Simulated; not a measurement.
# Zn2Al4Se8, PBE: a self-consistent calculation at fixed positions

Program: an electronic-structure code (development build), plane waves with its own PAW datasets. The cell is strained, with displaced atoms. It was generated, and needn't be a real material.

## Input

Lengths are in Å, energies in eV and positions fractional. Keys for the starting density, mixing and convergence are left out.

```yaml
crystal:
  lattice:
    - [-2.516623, 2.664086, 5.450341]
    - [5.248722, 0.078143, 0.069334]
    - [2.672909, 8.39784, -5.576202]
  atoms:
    - { symbol: Zn, position: [0.028695, 0.000725, 0.008465] }
    - { symbol: Zn, position: [0.498339, 0.982478, 0.508486] }
    - { symbol: Al, position: [0.123725, 0.27664, 0.605989] }
    - { symbol: Al, position: [0.624269, 0.235186, 0.144775] }
    - { symbol: Se, position: [0.329204, 0.391, 0.062721] }
    - { symbol: Se, position: [0.802363, 0.432013, 0.571749] }
    - { symbol: Se, position: [0.104575, 0.109543, 0.445632] }
    - { symbol: Se, position: [0.684767, 0.145644, 0.941799] }
    - { symbol: Se, position: [0.067568, 0.867535, 0.798589] }
    - { symbol: Se, position: [0.568096, 0.889331, 0.315875] }
    - { symbol: Se, position: [0.460215, 0.64552, 0.678792] }
    - { symbol: Se, position: [0.9352, 0.586291, 0.194055] }
    - { symbol: Al, position: [0.228107, 0.505364, 0.260871] }
    - { symbol: Al, position: [0.745774, 0.51338, 0.737639] }
kpoints:
  mp_grid: { grid: [3, 4, 2], shift: [0.5, 0.0, 0.0] }
magnetization:
  spin_polarized: false
scf:
  occupations: { method: fermi_dirac }
  lower_state_search: "off"
hamiltonian:
  pseudopotentials: { kind: paw }
  xc: pbe
basis:
  ecutwfc: 420
```

## Result

- Free energy: -52547.3109 eV per cell, -3753.3794 eV per atom (its zero depends on the PAW datasets)
- Energy extrapolated to zero smearing: -52547.3109 eV per cell
- Valence electrons: 164
- k-points at the start of the run: 14
- Spin: not polarised

Electrons near each atom are the smooth valence density's integral over a sphere (radii in Å: Zn 1.40, Al 1.40, Se 1.40). The spheres may overlap, only waves up to 11 Å⁻¹ are summed, and the values aren't ionic charges.

| Atom | Electrons |
|---|---|
| Zn 1 | 11.29 |
| Zn 2 | 11.49 |
| Al 3 | 2.60 |
| Al 4 | 2.69 |
| Se 5 | 15.19 |
| Se 6 | 15.34 |
| Se 7 | 15.28 |
| Se 8 | 15.14 |
| Se 9 | 15.15 |
| Se 10 | 15.29 |
| Se 11 | 15.46 |
| Se 12 | 15.44 |
| Al 13 | 2.52 |
| Al 14 | 3.04 |

Long-wave Fourier components of the smooth valence density, as its integral over the cell times exp(-iG·r), in electrons:

| h k l | d, Å | Re | Im |
|---|---|---|---|
| 0 0 1 | 9.977 | -3.42 | 0.81 |
| 1 0 0 | 6.057 | 2.82 | 5.62 |
| 1 0 -1 | 5.514 | 13.0 | -2.70 |
| 0 0 2 | 4.989 | 16.8 | -9.46 |
| 1 0 1 | 4.896 | 11.7 | -5.51 |
| 0 1 0 | 4.786 | 12.7 | 1.25 |
| 0 1 1 | 4.699 | -7.06 | -7.90 |
| 1 -1 -1 | 4.690 | 3.74 | -10.0 |
| 1 -1 0 | 4.553 | -1.05 | -0.84 |
| 1 0 -2 | 4.130 | 0.81 | -5.44 |
| 0 1 -1 | 4.013 | 2.77 | -8.48 |
| 1 -1 -2 | 3.991 | 12.4 | 5.26 |
| 0 1 2 | 3.862 | 20.1 | 4.26 |
| 1 -1 1 | 3.751 | 18.7 | -1.62 |

This state isn't known to be the ground state.
